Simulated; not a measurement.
# Mg4Dy8Si8, a composed functional: a self-consistent calculation at fixed positions

Program: an electronic-structure code (development build), plane waves with its own PAW datasets. The cell is strained, with displaced atoms. It was generated, and needn't be a real material.

## Input

Lengths are in Å, energies in eV and positions fractional. Keys for the starting density, mixing and convergence are left out.

```yaml
crystal:
  lattice:
    - [7.157871, 0.037749, -0.050812]
    - [0.00792, 7.111038, 4.2503]
    - [-0.067578, -7.085273, 4.206411]
  atoms:
    - { symbol: Mg, position: [0.009215, 0.001888, 0.977539] }
    - { symbol: Mg, position: [0.029702, 0.494714, 0.486093] }
    - { symbol: Mg, position: [0.505965, 0.761275, 0.260191] }
    - { symbol: Mg, position: [0.499398, 0.251467, 0.763592] }
    - { symbol: Dy, position: [0.20068, 0.121862, 0.420767] }
    - { symbol: Dy, position: [0.165346, 0.591377, 0.911757] }
    - { symbol: Dy, position: [0.346883, 0.331655, 0.13847] }
    - { symbol: Dy, position: [0.291779, 0.891124, 0.682418] }
    - { symbol: Dy, position: [0.84402, 0.372566, 0.059147] }
    - { symbol: Dy, position: [0.801049, 0.904301, 0.581479] }
    - { symbol: Dy, position: [0.634695, 0.165324, 0.325682] }
    - { symbol: Dy, position: [0.68569, 0.653946, 0.866523] }
    - { symbol: Si, position: [0.388749, 0.963995, 0.088454] }
    - { symbol: Si, position: [0.43074, 0.459393, 0.585688] }
    - { symbol: Si, position: [0.145901, 0.709903, 0.353898] }
    - { symbol: Si, position: [0.120705, 0.187712, 0.784674] }
    - { symbol: Si, position: [0.632153, 0.556676, 0.45449] }
    - { symbol: Si, position: [0.611104, 0.074374, 0.956053] }
    - { symbol: Si, position: [0.866599, 0.816343, 0.215045] }
    - { symbol: Si, position: [0.883514, 0.33583, 0.664551] }
kpoints:
  mp_grid: { grid: [3, 3, 3], shift: [0.5, 0.0, 0.5] }
magnetization:
  spin_polarized: false
scf:
  occupations: { method: fermi_dirac }
  lower_state_search: "off"
hamiltonian:
  pseudopotentials: { kind: paw }
  xc:
    exchange: { pbe: { weight: 1.0, kappa: 1.028, mu: 0.221 } }
    correlation: lyp
basis:
  ecutwfc: 420
```

## Result

- Free energy: -97613.6533 eV per cell, -4880.6827 eV per atom (its zero depends on the PAW datasets)
- Energy extrapolated to zero smearing: -97611.1174 eV per cell
- Valence electrons: 232
- k-points at the start of the run: 14
- Spin: not polarised

Electrons near each atom are the smooth valence density's integral over a sphere (radii in Å: Mg 1.40, Dy 1.40, Si 1.40). The spheres may overlap, only waves up to 11 Å⁻¹ are summed, and the values aren't ionic charges.

| Atom | Electrons |
|---|---|
| Mg 1 | 9.00 |
| Mg 2 | 9.04 |
| Mg 3 | 9.04 |
| Mg 4 | 9.08 |
| Dy 5 | 17.99 |
| Dy 6 | 17.91 |
| Dy 7 | 18.01 |
| Dy 8 | 18.12 |
| Dy 9 | 17.97 |
| Dy 10 | 17.96 |
| Dy 11 | 18.13 |
| Dy 12 | 18.01 |
| Si 13 | 3.61 |
| Si 14 | 3.59 |
| Si 15 | 3.38 |
| Si 16 | 3.61 |
| Si 17 | 3.52 |
| Si 18 | 3.61 |
| Si 19 | 3.34 |
| Si 20 | 3.40 |

Long-wave Fourier components of the smooth valence density, as its integral over the cell times exp(-iG·r), in electrons:

| h k l | d, Å | Re | Im |
|---|---|---|---|
| 0 1 0 | 7.285 | 4.81 | -11.1 |
| 0 0 1 | 7.245 | 6.45 | 3.84 |
| 1 0 0 | 7.157 | -5.09 | -3.89 |
| 0 1 -1 | 7.098 | -2.73 | -2.55 |
| 1 0 -1 | 5.137 | 0.05 | -6.44 |
| 1 -1 0 | 5.123 | -0.27 | -11.2 |
| 1 1 0 | 5.088 | -12.3 | 2.67 |
| 1 1 -1 | 5.067 | 0.01 | -6.08 |
| 1 0 1 | 5.047 | 3.64 | 14.3 |
| 1 -1 1 | 5.013 | 0.37 | 3.61 |
| 0 1 1 | 4.228 | -70.1 | -1.08 |
| 0 2 -1 | 4.140 | -1.91 | -17.5 |
| 0 1 -2 | 4.118 | -5.11 | 4.73 |
| 1 -1 -1 | 3.663 | -10.5 | -1.53 |

This state isn't known to be the ground state.
